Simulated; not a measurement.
# Ru2O4, a composed functional: a self-consistent calculation at fixed positions

Program: an electronic-structure code (development build), plane waves with its own PAW datasets. The cell matches entry 2101930 of the Crystallography Open Database, at 0.989 times its volume per atom.

## Input

Lengths are in Å, energies in eV and positions fractional. Keys for the starting density, mixing and convergence are left out.

```yaml
crystal:
  lattice:
    - [4.47580515, 0.0, 0.0]
    - [0.0, 4.47580515, 0.0]
    - [0.0, 0.0, 3.09445354]
  atoms:
    - { symbol: Ru, position: [0.0, 0.0, 0.0] }
    - { symbol: Ru, position: [0.5, 0.5, 0.5] }
    - { symbol: O, position: [0.3056, 0.3056, 0.0] }
    - { symbol: O, position: [0.1944, 0.8056, 0.5] }
    - { symbol: O, position: [0.6944, 0.6944, 0.0] }
    - { symbol: O, position: [0.8056, 0.1944, 0.5] }
kpoints:
  mp_grid: { grid: [4, 4, 6], shift: [0.0, 0.0, 0.0] }
magnetization:
  spin_polarized: false
scf:
  occupations: { method: fermi_dirac }
  lower_state_search: "off"
hamiltonian:
  pseudopotentials: { kind: paw }
  xc:
    exchange: { pbe: { weight: 1.0, kappa: 1.146, mu: 0.1561 } }
    correlation: lyp
basis:
  ecutwfc: 420
```

## Result

- Free energy: -13916.1399 eV per cell, -2319.3567 eV per atom (its zero depends on the PAW datasets)
- Energy extrapolated to zero smearing: -13916.0781 eV per cell
- Valence electrons: 56
- k-points at the start of the run: 24
- Spin: not polarised

Electrons near each atom are the smooth valence density's integral over a sphere (radii in Å: Ru 1.40, O 0.95). The spheres may overlap, only waves up to 11 Å⁻¹ are summed, and the values aren't ionic charges.

| Atom | Electrons |
|---|---|
| Ru 1 | 15.91 |
| Ru 2 | 15.91 |
| O 3 | 5.75 |
| O 4 | 5.75 |
| O 5 | 5.75 |
| O 6 | 5.75 |

Long-wave Fourier components of the smooth valence density, as its integral over the cell times exp(-iG·r), in electrons:

| h k l | d, Å | Re | Im |
|---|---|---|---|
| 1 1 0 | 3.165 | 21.9 | 0.00 |
| 1 -1 0 | 3.165 | 21.9 | 0.00 |
| 0 1 1 | 2.545 | 10.8 | 0.00 |
| 0 1 -1 | 2.545 | 10.8 | 0.00 |
| 1 0 1 | 2.545 | 10.8 | 0.00 |
| 1 0 -1 | 2.545 | 10.8 | 0.00 |
| 0 2 0 | 2.238 | 3.23 | 0.00 |
| 2 0 0 | 2.238 | 3.23 | 0.00 |
| 1 1 1 | 2.213 | -11.9 | 0.00 |
| 1 1 -1 | 2.213 | -11.9 | 0.00 |
| 1 -1 1 | 2.213 | 11.9 | 0.00 |
| 1 -1 -1 | 2.213 | 11.9 | 0.00 |
| 1 2 0 | 2.002 | 7.36 | 0.00 |
| 1 -2 0 | 2.002 | -7.36 | 0.00 |

This state isn't known to be the ground state.
